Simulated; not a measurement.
# RuSc, PBE: a self-consistent calculation at fixed positions

Program: an electronic-structure code (development build), plane waves with its own PAW datasets. The cell is a known structure type with other elements put in, then strained and with its atoms displaced. It was generated, and needn't be a real material.

## Input

Lengths are in Å, energies in eV and positions fractional. Keys for the starting density, mixing and convergence are left out.

```yaml
crystal:
  lattice:
    - [3.312312, -0.000171, -0.000109]
    - [-0.000171, 3.307885, -0.000669]
    - [-0.000109, -0.000669, 3.30906]
  atoms:
    - { symbol: Ru, position: [0.541422, 0.478571, 0.523368] }
    - { symbol: Sc, position: [0.990216, 0.977913, 0.01355] }
kpoints:
  mp_grid: { grid: [5, 5, 5], shift: [0.0, 0.0, 0.0] }
magnetization:
  spin_polarized: false
scf:
  occupations: { method: cold, width: 0.0133 }
  lower_state_search: "off"
hamiltonian:
  pseudopotentials: { kind: paw }
  xc: pbe
basis:
  ecutwfc: 420
```

## Result

- Free energy: -8015.1973 eV per cell, -4007.5987 eV per atom (its zero depends on the PAW datasets)
- Energy extrapolated to zero smearing: -8015.1972 eV per cell
- Valence electrons: 27
- k-points at the start of the run: 63
- Spin: not polarised

Electrons near each atom are the smooth valence density's integral over a sphere (radii in Å: Ru 1.40, Sc 1.40). The spheres may overlap, only waves up to 11 Å⁻¹ are summed, and the values aren't ionic charges.

| Atom | Electrons |
|---|---|
| Ru 1 | 15.04 |
| Sc 2 | 9.70 |

Long-wave Fourier components of the smooth valence density, as its integral over the cell times exp(-iG·r), in electrons:

| h k l | d, Å | Re | Im |
|---|---|---|---|
| 1 0 0 | 3.312 | -3.32 | 3.16 |
| 0 0 1 | 3.309 | -3.58 | 0.96 |
| 0 1 0 | 3.308 | -3.64 | -0.46 |
| 1 0 -1 | 2.341 | 12.2 | -0.11 |
| 1 0 1 | 2.341 | 11.6 | -3.02 |
| 1 -1 0 | 2.341 | 11.7 | -3.20 |
| 1 1 0 | 2.341 | 12.1 | 0.06 |
| 0 1 -1 | 2.340 | 11.8 | 3.13 |
| 0 1 1 | 2.339 | 12.2 | 0.17 |
| 1 -1 1 | 1.911 | -0.79 | 2.12 |
| 1 1 -1 | 1.911 | -1.66 | 0.96 |
| 1 -1 -1 | 1.911 | -1.34 | 1.33 |
| 1 1 1 | 1.911 | -1.33 | 1.86 |
| 2 0 0 | 1.656 | 6.35 | -1.59 |

This state isn't known to be the ground state.
